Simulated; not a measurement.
# Pr2O2Cl2NaYbSe2, a composed functional: a self-consistent calculation at fixed positions

Program: an electronic-structure code (development build), plane waves with its own PAW datasets. The cell is a stack of two films. It was generated, and needn't be a real material.

## Input

Lengths are in Å, energies in eV and positions fractional. Keys for the starting density, mixing and convergence are left out.

```yaml
crystal:
  lattice:
    - [8.056557, -0.00729, 0.014455]
    - [-0.003629, 4.010209, -0.020205]
    - [0.012171, -0.034169, 6.818789]
  atoms:
    - { symbol: Pr, position: [0.395173, 0.980799, 0.223622], spin: 2.0 }
    - { symbol: Pr, position: [0.997295, 0.49155, 0.284364], spin: 2.0 }
    - { symbol: O, position: [0.269161, 0.471043, 0.122336], spin: 0.0 }
    - { symbol: O, position: [0.121264, 0.965048, 0.370623], spin: 0.0 }
    - { symbol: Cl, position: [0.737177, 0.98531, 0.436558], spin: 0.0 }
    - { symbol: Cl, position: [0.66183, 0.471944, 0.051409], spin: 0.0 }
    - { symbol: Na, position: [0.556435, 0.473301, 0.768851], spin: 0.0 }
    - { symbol: Yb, position: [0.089481, 0.4903, 0.751105], spin: 1.0 }
    - { symbol: Se, position: [0.31478, 0.974558, 0.740333], spin: 0.0 }
    - { symbol: Se, position: [0.845779, 0.915469, 0.751125], spin: 0.0 }
kpoints:
  mp_grid: { grid: [3, 5, 3], shift: [0.5, 0.0, 0.5] }
magnetization:
  spin_polarized: true
scf:
  occupations: { method: fermi_dirac, width: 0.013 }
hamiltonian:
  pseudopotentials: { kind: paw }
  xc: { exchange: { b88: 0.89, rpbe: 0.11 }, correlation: pbe }
basis:
  ecutwfc: 420
```

## Result

- Free energy: -43507.6038 eV per cell, -4350.7604 eV per atom (its zero depends on the PAW datasets)
- Energy extrapolated to zero smearing: -43507.6031 eV per cell
- Valence electrons: 117
- k-points at the start of the run: 23
- Spin: collinear
- Total spin moment of the cell: about 5.0 μB

Electrons near each atom are the smooth valence density's integral over a sphere (radii in Å: Pr 1.40, O 0.95, Cl 1.28, Na 1.40, Yb 1.40, Se 1.40). The spheres may overlap, only waves up to 11 Å⁻¹ are summed, and the values aren't ionic charges. The spin moments are the program's own, from other spheres that don't overlap.

| Atom | Electrons | Spin moment, μB |
|---|---|---|
| Pr 1 | 10.38 | 1.93 |
| Pr 2 | 10.48 | 1.92 |
| O 3 | 5.61 | -0.05 |
| O 4 | 5.63 | -0.06 |
| Cl 5 | 6.29 | 0.08 |
| Cl 6 | 6.32 | 0.01 |
| Na 7 | 8.66 | 0.00 |
| Yb 8 | 22.14 | 0.28 |
| Se 9 | 15.18 | 0.01 |
| Se 10 | 15.12 | 0.12 |

Long-wave Fourier components of the smooth valence density, as its integral over the cell times exp(-iG·r), in electrons:

| h k l | d, Å | Re | Im |
|---|---|---|---|
| 1 0 0 | 8.056 | 15.6 | -15.2 |
| 0 0 1 | 6.819 | 0.30 | 26.2 |
| 1 0 1 | 5.214 | -8.18 | 7.49 |
| 1 0 -1 | 5.196 | -10.5 | -11.0 |
| 2 0 0 | 4.028 | -1.71 | -1.91 |
| 0 1 0 | 4.010 | -2.43 | 6.51 |
| 1 -1 0 | 3.592 | -11.1 | -0.79 |
| 1 1 0 | 3.587 | -16.7 | 5.60 |
| 2 0 1 | 3.474 | 1.40 | -1.11 |
| 0 1 -1 | 3.472 | -8.52 | 0.53 |
| 2 0 -1 | 3.463 | -4.74 | 3.39 |
| 0 1 1 | 3.442 | -18.8 | -5.46 |
| 0 0 2 | 3.409 | -54.5 | 1.71 |
| 1 -1 1 | 3.192 | -1.84 | 2.82 |

This state isn't known to be the ground state. An open f shell has many self-consistent states, and a run often ends in a higher one.
